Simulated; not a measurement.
# Sc2Ga2, HSE06 with spin-orbit coupling: a self-consistent calculation at fixed positions

Program: an electronic-structure code (development build), plane waves with its own PAW datasets. The cell is strained, with displaced atoms. It was generated, and needn't be a real material.

## Input

Lengths are in Å, energies in eV and positions fractional. Keys for the starting density, mixing and convergence are left out.

```yaml
crystal:
  lattice:
    - [3.905613, -0.147915, 0.022494]
    - [2.140459, -5.240238, -0.033517]
    - [-0.021784, -0.034171, -3.904339]
  atoms:
    - { symbol: Sc, position: [0.129675, 0.750718, 0.752528] }
    - { symbol: Sc, position: [0.872584, 0.262651, 0.232353] }
    - { symbol: Ga, position: [0.419399, 0.182793, 0.756365] }
    - { symbol: Ga, position: [0.629186, 0.838014, 0.27934] }
kpoints:
  mp_grid: { grid: [3, 2, 3], shift: [0, 0, 0] }
magnetization:
  noncollinear: true
  spin_orbit: true
scf:
  occupations: { method: fermi_dirac }
hamiltonian:
  pseudopotentials: { kind: paw_fr }
  xc: hse06
basis:
  ecutwfc: 420
```

## Result

The hybrid ran on the mesh above. Its free energy and density were then corrected to a 5×4×5 mesh, by adding the change that a PBE run showed between the two meshes.

- Free energy: -11839.6164 eV per cell, -2959.9041 eV per atom (its zero depends on the PAW datasets)
- Valence electrons: 48
- k-points at the start of the run: 10
- Spin: spinor wavefunctions, with every site's spin moment under 0.01 μB

Electrons near each atom are the smooth valence density's integral over a sphere (radii in Å: Sc 1.40, Ga 1.40). The spheres may overlap, only waves up to 11 Å⁻¹ are summed, and the values aren't ionic charges.

| Atom | Electrons |
|---|---|
| Sc 1 | 9.47 |
| Sc 2 | 9.41 |
| Ga 3 | 12.31 |
| Ga 4 | 12.32 |

Long-wave Fourier components of the smooth valence density, as its integral over the cell times exp(-iG·r), in electrons:

| h k l | d, Å | Re | Im |
|---|---|---|---|
| 0 1 0 | 5.155 | 9.99 | -0.67 |
| 0 0 1 | 3.904 | -0.54 | 0.22 |
| 1 1 0 | 3.739 | -7.80 | 3.54 |
| 1 0 0 | 3.559 | -5.56 | 2.35 |
| 0 1 1 | 3.139 | 2.75 | -2.91 |
| 0 1 -1 | 3.085 | -4.38 | -1.96 |
| 1 1 -1 | 2.707 | 16.7 | -1.70 |
| 1 1 1 | 2.693 | -13.1 | 1.94 |
| 1 2 0 | 2.678 | -9.29 | 1.08 |
| 1 0 -1 | 2.653 | -16.9 | 0.76 |
| 1 0 1 | 2.607 | 19.1 | -2.65 |
| 0 2 0 | 2.577 | -20.1 | 2.14 |
| 1 -1 0 | 2.488 | -5.03 | -0.48 |
| 1 2 1 | 2.214 | -20.2 | 5.99 |

This state isn't known to be the ground state.
